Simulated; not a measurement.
# Bi4In, r2SCAN: a self-consistent calculation at fixed positions

Program: an electronic-structure code (development build), plane waves with its own PAW datasets. The system is an isolated atom, molecule or cluster in a periodic box.

## Input

Lengths are in Å, energies in eV and positions fractional. Keys for the starting density, mixing and convergence are left out.

```yaml
crystal:
  lattice:
    - [12.985753, 0.0, 0.0]
    - [0.0, 12.985753, 0.0]
    - [0.0, 0.0, 12.985753]
  atoms:
    - { symbol: Bi, position: [0.5, 0.305964528, 0.354618545] }
    - { symbol: Bi, position: [0.305964528, 0.5, 0.645381455] }
    - { symbol: In, position: [0.5, 0.5, 0.5] }
    - { symbol: Bi, position: [0.5, 0.694035472, 0.354618545] }
    - { symbol: Bi, position: [0.694035472, 0.5, 0.645381455] }
kpoints:
  mp_grid: { grid: [1, 1, 1], shift: [0.0, 0.0, 0.0] }
magnetization:
  spin_polarized: true
scf:
  occupations: { method: gaussian, width: 0.0345 }
hamiltonian:
  pseudopotentials: { kind: paw }
  xc: r2scan
basis:
  ecutwfc: 500
```

## Result

- Free energy: -55248.3720 eV per cell, -11049.6744 eV per atom (its zero depends on the PAW datasets)
- Energy extrapolated to zero smearing: -55248.3720 eV per cell
- Valence electrons: 73
- k-points at the start of the run: 1 (the crystal's symmetry wasn't imposed)
- Spin: collinear
- Total spin moment of the cell: about 1.0 μB

Electrons near each atom are the smooth valence density's integral over a sphere (radii in Å: Bi 1.40, In 1.40). The spheres may overlap, only waves up to 11 Å⁻¹ are summed, and the values aren't ionic charges. The spin moments are the program's own, from other spheres that don't overlap.

| Atom | Electrons | Spin moment, μB |
|---|---|---|
| Bi 1 | 12.69 | -0.84 |
| Bi 2 | 12.68 | 1.09 |
| In 3 | 11.30 | 0.06 |
| Bi 4 | 12.69 | -0.84 |
| Bi 5 | 12.68 | 1.09 |

Long-wave Fourier components of the smooth valence density, as its integral over the cell times exp(-iG·r), in electrons:

| h k l | d, Å | Re | Im |
|---|---|---|---|
| 0 0 1 | 12.986 | -47.7 | -0.09 |
| 0 1 0 | 12.986 | -51.2 | 0.00 |
| 1 0 0 | 12.986 | -51.3 | 0.00 |
| 0 1 1 | 9.182 | 34.8 | -14.3 |
| 0 1 -1 | 9.182 | 34.8 | 14.3 |
| 1 0 1 | 9.182 | 34.8 | 14.3 |
| 1 0 -1 | 9.182 | 34.8 | -14.3 |
| 1 1 0 | 9.182 | 31.2 | 0.00 |
| 1 -1 0 | 9.182 | 31.2 | 0.00 |
| 1 1 1 | 7.497 | -22.9 | 0.00 |
| 1 1 -1 | 7.497 | -22.9 | 0.00 |
| 1 -1 1 | 7.497 | -22.9 | 0.00 |
| 1 -1 -1 | 7.497 | -22.9 | 0.00 |
| 0 0 2 | 6.493 | -1.55 | 0.02 |

This state isn't known to be the ground state.
